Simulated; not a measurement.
# RbF6IrSb2, revPBE0: a self-consistent calculation at fixed positions

Program: an electronic-structure code (development build), plane waves with its own PAW datasets. The cell is a known structure type with other elements put in, at an estimated volume. It was generated, and needn't be a real material.

## Input

Lengths are in Å, energies in eV and positions fractional. Keys for the starting density, mixing and convergence are left out.

```yaml
crystal:
  lattice:
    - [0.0, 4.493547, 4.493547]
    - [4.493547, 0.0, 4.493547]
    - [4.493547, 4.493547, 0.0]
  atoms:
    - { symbol: Rb, position: [0.5, 0.5, 0.5] }
    - { symbol: F, position: [0.77, 0.23, 0.23] }
    - { symbol: F, position: [0.23, 0.77, 0.23] }
    - { symbol: F, position: [0.23, 0.77, 0.77] }
    - { symbol: F, position: [0.77, 0.23, 0.77] }
    - { symbol: F, position: [0.23, 0.23, 0.77] }
    - { symbol: F, position: [0.77, 0.77, 0.23] }
    - { symbol: Ir, position: [0.0, 0.0, 0.0] }
    - { symbol: Sb, position: [0.25, 0.25, 0.25] }
    - { symbol: Sb, position: [0.75, 0.75, 0.75] }
kpoints:
  mp_grid: { grid: [2, 2, 2], shift: [0, 0, 0] }
magnetization:
  spin_polarized: false
scf:
  occupations: { method: fermi_dirac }
hamiltonian:
  pseudopotentials: { kind: paw }
  xc: revpbe0
basis:
  ecutwfc: 420
```

## Result

The hybrid ran on the mesh above. Its free energy and density were then corrected to a 4×4×4 mesh, by adding the change that a revPBE run showed between the two meshes.

- Free energy: -33048.1815 eV per cell, -3304.8182 eV per atom (its zero depends on the PAW datasets)
- Valence electrons: 98
- k-points at the start of the run: 3
- Spin: not polarised

Electrons near each atom are the smooth valence density's integral over a sphere (radii in Å: Rb 1.40, F 0.96, Ir 1.40, Sb 1.40). The spheres may overlap, only waves up to 11 Å⁻¹ are summed, and the values aren't ionic charges.

| Atom | Electrons |
|---|---|
| Rb 1 | 7.65 |
| F 2 | 6.71 |
| F 3 | 6.71 |
| F 4 | 6.71 |
| F 5 | 6.71 |
| F 6 | 6.71 |
| F 7 | 6.71 |
| Ir 8 | 15.84 |
| Sb 9 | 12.56 |
| Sb 10 | 12.56 |

Long-wave Fourier components of the smooth valence density, as its integral over the cell times exp(-iG·r), in electrons:

| h k l | d, Å | Re | Im |
|---|---|---|---|
| 0 0 1 | 5.189 | 11.9 | 0.00 |
| 0 1 0 | 5.189 | 11.9 | 0.00 |
| 1 0 0 | 5.189 | 11.9 | 0.00 |
| 1 1 1 | 5.189 | 11.9 | 0.00 |
| 0 1 1 | 4.494 | 9.76 | 0.00 |
| 1 0 1 | 4.494 | 9.76 | 0.00 |
| 1 1 0 | 4.494 | 9.76 | 0.00 |
| 0 1 -1 | 3.177 | 22.4 | 0.00 |
| 1 0 -1 | 3.177 | 22.4 | 0.00 |
| 1 1 2 | 3.177 | 22.4 | 0.00 |
| 1 -1 0 | 3.177 | 22.4 | 0.00 |
| 1 2 1 | 3.177 | 22.4 | 0.00 |
| 2 1 1 | 3.177 | 22.4 | 0.00 |
| 0 1 2 | 2.710 | 3.96 | 0.00 |

This state isn't known to be the ground state.
